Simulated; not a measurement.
# Sn4H16, PBE: a self-consistent calculation at fixed positions

Program: an electronic-structure code (development build), plane waves with its own PAW datasets. The cell is strained, with displaced atoms. It was generated, and needn't be a real material.

## Input

Lengths are in Å, energies in eV and positions fractional. Keys for the starting density, mixing and convergence are left out.

```yaml
crystal:
  lattice:
    - [4.570187, 6.959474, -0.076851]
    - [4.494715, -2.270731, 0.011518]
    - [-0.118759, 2.38049, -7.681656]
  atoms:
    - { symbol: Sn, position: [0.461776, 0.285888, 0.751083] }
    - { symbol: Sn, position: [0.962849, 0.797858, 0.751755] }
    - { symbol: Sn, position: [0.03297, 0.208871, 0.248728] }
    - { symbol: Sn, position: [0.534234, 0.713496, 0.248586] }
    - { symbol: H, position: [0.485716, 0.965382, 0.802354] }
    - { symbol: H, position: [0.982303, 0.458491, 0.804101] }
    - { symbol: H, position: [0.161881, 0.887718, 0.693513] }
    - { symbol: H, position: [0.657901, 0.395841, 0.698207] }
    - { symbol: H, position: [0.014856, 0.535954, 0.194931] }
    - { symbol: H, position: [0.51538, 0.034025, 0.194644] }
    - { symbol: H, position: [0.338807, 0.610634, 0.302785] }
    - { symbol: H, position: [0.842855, 0.112068, 0.300245] }
    - { symbol: H, position: [0.371581, 0.2743, 0.579067] }
    - { symbol: H, position: [0.875746, 0.770022, 0.572318] }
    - { symbol: H, position: [0.341733, 0.505281, 0.919686] }
    - { symbol: H, position: [0.839592, 0.009407, 0.925276] }
    - { symbol: H, position: [0.126962, 0.224333, 0.42382] }
    - { symbol: H, position: [0.62243, 0.730486, 0.425394] }
    - { symbol: H, position: [0.159911, 0.982604, 0.078323] }
    - { symbol: H, position: [0.661557, 0.480189, 0.075738] }
kpoints:
  mp_grid: { grid: [3, 4, 3], shift: [0.0, 0.5, 0.0] }
magnetization:
  spin_polarized: false
scf:
  occupations: { method: gaussian, width: 0.0176 }
  lower_state_search: "off"
hamiltonian:
  pseudopotentials: { kind: paw }
  xc: pbe
basis:
  ecutwfc: 420
```

## Result

- Free energy: -24345.2865 eV per cell, -1217.2643 eV per atom (its zero depends on the PAW datasets)
- Energy extrapolated to zero smearing: -24345.2865 eV per cell
- Valence electrons: 72
- k-points at the start of the run: 18
- Spin: not polarised

Electrons near each atom are the smooth valence density's integral over a sphere (radii in Å: Sn 1.40, H 0.66). The spheres may overlap, only waves up to 11 Å⁻¹ are summed, and the values aren't ionic charges.

| Atom | Electrons |
|---|---|
| Sn 1 | 12.60 |
| Sn 2 | 12.53 |
| Sn 3 | 12.57 |
| Sn 4 | 12.55 |
| H 5 | 0.65 |
| H 6 | 0.62 |
| H 7 | 0.65 |
| H 8 | 0.64 |
| H 9 | 0.64 |
| H 10 | 0.65 |
| H 11 | 0.65 |
| H 12 | 0.67 |
| H 13 | 0.65 |
| H 14 | 0.63 |
| H 15 | 0.69 |
| H 16 | 0.68 |
| H 17 | 0.63 |
| H 18 | 0.64 |
| H 19 | 0.67 |
| H 20 | 0.66 |

Long-wave Fourier components of the smooth valence density, as its integral over the cell times exp(-iG·r), in electrons:

| h k l | d, Å | Re | Im |
|---|---|---|---|
| 1 0 0 | 7.967 | 0.04 | -0.02 |
| 0 0 1 | 7.659 | 0.43 | 0.01 |
| 1 0 1 | 6.460 | 0.21 | 0.00 |
| 0 1 0 | 4.918 | 1.05 | -0.17 |
| 1 0 -1 | 4.900 | -0.13 | 0.20 |
| 0 1 -1 | 4.535 | -0.33 | -0.41 |
| 1 1 0 | 4.513 | 1.23 | -0.05 |
| 2 0 1 | 4.003 | -17.3 | -0.40 |
| 2 0 0 | 3.983 | 36.2 | 0.93 |
| 1 -1 1 | 3.967 | 35.6 | 0.81 |
| 1 -1 0 | 3.920 | 18.5 | 0.38 |
| 1 1 -1 | 3.915 | 41.3 | 0.28 |
| 1 0 2 | 3.885 | 0.00 | 0.12 |
| 1 1 1 | 3.861 | -38.2 | -0.11 |

This state isn't known to be the ground state.
